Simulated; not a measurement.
# PdBr4Tl, PBE: a self-consistent calculation at fixed positions

Program: an electronic-structure code (development build), plane waves with its own PAW datasets. The system is an isolated atom, molecule or cluster in a periodic box.

## Input

Lengths are in Å, energies in eV and positions fractional. Keys for the starting density, mixing and convergence are left out.

```yaml
crystal:
  lattice:
    - [15.793875, 0.0, 0.0]
    - [0.0, 15.427919, 0.0]
    - [0.0, 0.0, 15.103361]
  atoms:
    - { symbol: Pd, position: [0.582879476, 0.494912851, 0.503092515], spin: 1 }
    - { symbol: Br, position: [0.642169109, 0.564870238, 0.625809364] }
    - { symbol: Br, position: [0.540673404, 0.633681224, 0.450279965] }
    - { symbol: Br, position: [0.619775521, 0.366318776, 0.561702264] }
    - { symbol: Br, position: [0.518333606, 0.429376426, 0.386982434] }
    - { symbol: Tl, position: [0.357830891, 0.564517081, 0.374190636] }
kpoints:
  mp_grid: { grid: [1, 1, 1], shift: [0.0, 0.0, 0.0] }
magnetization:
  spin_polarized: true
scf:
  occupations: { method: fermi_dirac }
hamiltonian:
  pseudopotentials: { kind: paw }
  xc: pbe
basis:
  ecutwfc: 420
```

## Result

- Free energy: -29550.7266 eV per cell, -4925.1211 eV per atom (its zero depends on the PAW datasets)
- Energy extrapolated to zero smearing: -29550.5950 eV per cell
- Valence electrons: 59
- k-points at the start of the run: 1
- Spin: collinear
- Total spin moment of the cell: about 0.4 μB

Electrons near each atom are the smooth valence density's integral over a sphere (radii in Å: Pd 1.40, Br 1.40, Tl 1.40). The spheres may overlap, only waves up to 11 Å⁻¹ are summed, and the values aren't ionic charges. The spin moments are the program's own, from other spheres that don't overlap.

| Atom | Electrons | Spin moment, μB |
|---|---|---|
| Pd 1 | 17.67 | 0.11 |
| Br 2 | 6.06 | 0.07 |
| Br 3 | 6.08 | 0.02 |
| Br 4 | 6.14 | 0.07 |
| Br 5 | 6.17 | 0.02 |
| Tl 6 | 11.07 | 0.00 |

Long-wave Fourier components of the smooth valence density, as its integral over the cell times exp(-iG·r), in electrons:

| h k l | d, Å | Re | Im |
|---|---|---|---|
| 1 0 0 | 15.794 | -45.9 | 11.9 |
| 0 1 0 | 15.428 | -50.5 | 4.03 |
| 0 0 1 | 15.103 | -49.1 | -7.44 |
| 1 1 0 | 11.036 | 43.5 | -12.2 |
| 1 -1 0 | 11.036 | 34.9 | -7.21 |
| 1 0 1 | 10.916 | 27.7 | -5.56 |
| 1 0 -1 | 10.916 | 49.9 | -18.6 |
| 0 1 1 | 10.793 | 45.0 | 4.11 |
| 0 1 -1 | 10.793 | 39.1 | -9.29 |
| 1 1 1 | 8.911 | -28.9 | 3.60 |
| 1 1 -1 | 8.911 | -44.4 | 20.1 |
| 1 -1 1 | 8.911 | -18.2 | 5.07 |
| 1 -1 -1 | 8.911 | -41.2 | 11.4 |
| 2 0 0 | 7.897 | 16.7 | -20.0 |

This state isn't known to be the ground state.
